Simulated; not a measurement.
# Cl6Ge2N2, a composed functional: a self-consistent calculation at fixed positions

Program: an electronic-structure code (development build), plane waves with its own PAW datasets. The cell is a known structure type with other elements put in, then strained and with its atoms displaced. It was generated, and needn't be a real material.

## Input

Lengths are in Å, energies in eV and positions fractional. Keys for the starting density, mixing and convergence are left out.

```yaml
crystal:
  lattice:
    - [6.488077, 0.075153, 0.031822]
    - [0.075153, 6.370165, -0.02111]
    - [0.023753, -0.015757, 4.798809]
  atoms:
    - { symbol: Cl, position: [0.195529, 0.700483, 0.087164] }
    - { symbol: Cl, position: [0.704836, 0.798927, 0.942668] }
    - { symbol: Cl, position: [0.784994, 0.289007, 0.052919] }
    - { symbol: Cl, position: [0.286795, 0.202145, 0.94783] }
    - { symbol: Ge, position: [0.015569, 0.500329, 0.534955] }
    - { symbol: Ge, position: [0.504435, 0.992534, 0.441395] }
    - { symbol: Cl, position: [0.994382, 0.001381, 0.471657] }
    - { symbol: Cl, position: [0.495833, 0.504564, 0.490633] }
    - { symbol: "N", position: [0.00713, 0.99402, 0.003256] }
    - { symbol: "N", position: [0.495428, 0.489596, 0.018147] }
kpoints:
  mp_grid: { grid: [3, 3, 4], shift: [0.0, 0.5, 0.0] }
magnetization:
  spin_polarized: false
scf:
  occupations: { method: gaussian, width: 0.0154 }
  lower_state_search: "off"
hamiltonian:
  pseudopotentials: { kind: paw }
  xc: { exchange: r2scan, correlation: pbesol }
basis:
  ecutwfc: 500
```

## Result

- Free energy: -15897.8709 eV per cell, -1589.7871 eV per atom (its zero depends on the PAW datasets)
- Energy extrapolated to zero smearing: -15897.8707 eV per cell
- Valence electrons: 80
- k-points at the start of the run: 19
- Spin: not polarised

Electrons near each atom are the smooth valence density's integral over a sphere (radii in Å: Cl 1.28, Ge 1.40, N 1.02). The spheres may overlap, only waves up to 11 Å⁻¹ are summed, and the values aren't ionic charges.

| Atom | Electrons |
|---|---|
| Cl 1 | 6.14 |
| Cl 2 | 6.11 |
| Cl 3 | 6.12 |
| Cl 4 | 6.11 |
| Ge 5 | 12.03 |
| Ge 6 | 12.02 |
| Cl 7 | 6.10 |
| Cl 8 | 6.10 |
| N 9 | 4.28 |
| N 10 | 4.27 |

Long-wave Fourier components of the smooth valence density, as its integral over the cell times exp(-iG·r), in electrons:

| h k l | d, Å | Re | Im |
|---|---|---|---|
| 1 0 0 | 6.487 | 0.20 | -0.98 |
| 0 1 0 | 6.369 | 0.28 | 0.47 |
| 0 0 1 | 4.799 | -4.38 | -4.32 |
| 1 1 0 | 4.599 | -5.59 | 1.98 |
| 1 -1 0 | 4.492 | -5.56 | 1.94 |
| 1 0 1 | 3.876 | -0.86 | 4.91 |
| 0 1 -1 | 3.845 | 0.04 | 3.09 |
| 1 0 -1 | 3.839 | 0.31 | -3.12 |
| 0 1 1 | 3.820 | 1.70 | -5.45 |
| 1 1 1 | 3.324 | 17.0 | -5.79 |
| 1 1 -1 | 3.317 | 16.0 | 5.01 |
| 1 -1 1 | 3.299 | 16.9 | 3.21 |
| 1 -1 -1 | 3.260 | 17.1 | -7.95 |
| 2 0 0 | 3.243 | 20.8 | -3.22 |

This state isn't known to be the ground state.
